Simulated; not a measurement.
# Ti2Pd4Tb4, r2SCAN: a self-consistent calculation at fixed positions

Program: an electronic-structure code (development build), plane waves with its own PAW datasets. The cell is a known structure type with other elements put in, at an estimated volume. It was generated, and needn't be a real material.

## Input

Lengths are in Å, energies in eV and positions fractional. Keys for the starting density, mixing and convergence are left out.

```yaml
crystal:
  lattice:
    - [7.687095, 0.0, 0.0]
    - [0.0, 7.687095, 0.0]
    - [0.0, 0.0, 3.836189]
  atoms:
    - { symbol: Ti, position: [0.0, 0.0, 0.0] }
    - { symbol: Ti, position: [0.5, 0.5, 0.0] }
    - { symbol: Pd, position: [0.36806, 0.86806, 0.0] }
    - { symbol: Pd, position: [0.13194, 0.36806, 0.0] }
    - { symbol: Pd, position: [0.63194, 0.13194, 0.0] }
    - { symbol: Pd, position: [0.86806, 0.63194, 0.0] }
    - { symbol: Tb, position: [0.16867, 0.66867, 0.5] }
    - { symbol: Tb, position: [0.33133, 0.16867, 0.5] }
    - { symbol: Tb, position: [0.83133, 0.33133, 0.5] }
    - { symbol: Tb, position: [0.66867, 0.83133, 0.5] }
kpoints:
  mp_grid: { grid: [3, 3, 5], shift: [0.5, 0.5, 0.5] }
magnetization:
  spin_polarized: false
scf:
  occupations: { method: fermi_dirac }
  lower_state_search: standard
hamiltonian:
  pseudopotentials: { kind: paw }
  xc: r2scan
basis:
  ecutwfc: 500
```

## Result

- Free energy: -72761.8160 eV per cell, -7276.1816 eV per atom (its zero depends on the PAW datasets)
- Energy extrapolated to zero smearing: -72761.4631 eV per cell
- Valence electrons: 172
- k-points at the start of the run: 23 (the crystal's symmetry wasn't imposed)
- Spin: not polarised

Electrons near each atom are the smooth valence density's integral over a sphere (radii in Å: Ti 1.40, Pd 1.40, Tb 1.40). The spheres may overlap, only waves up to 11 Å⁻¹ are summed, and the values aren't ionic charges.

| Atom | Electrons |
|---|---|
| Ti 1 | 10.49 |
| Ti 2 | 10.49 |
| Pd 3 | 17.39 |
| Pd 4 | 17.39 |
| Pd 5 | 17.39 |
| Pd 6 | 17.39 |
| Tb 7 | 16.81 |
| Tb 8 | 16.81 |
| Tb 9 | 16.81 |
| Tb 10 | 16.81 |

Long-wave Fourier components of the smooth valence density, as its integral over the cell times exp(-iG·r), in electrons:

| h k l | d, Å | Re | Im |
|---|---|---|---|
| 1 1 0 | 5.436 | -23.7 | 0.00 |
| 1 -1 0 | 5.436 | -23.7 | 0.00 |
| 0 2 0 | 3.844 | -16.2 | 0.00 |
| 2 0 0 | 3.844 | -16.2 | 0.00 |
| 0 0 1 | 3.836 | 17.6 | 0.00 |
| 1 2 0 | 3.438 | -0.08 | 0.00 |
| 1 -2 0 | 3.438 | 0.08 | 0.00 |
| 2 1 0 | 3.438 | 0.10 | 0.00 |
| 2 -1 0 | 3.438 | -0.10 | 0.00 |
| 1 1 1 | 3.134 | 4.19 | 0.00 |
| 1 1 -1 | 3.134 | 4.19 | 0.00 |
| 1 -1 1 | 3.134 | 4.19 | 0.00 |
| 1 -1 -1 | 3.134 | 4.19 | 0.00 |
| 2 2 0 | 2.718 | 25.1 | 0.00 |

This state isn't known to be the ground state.
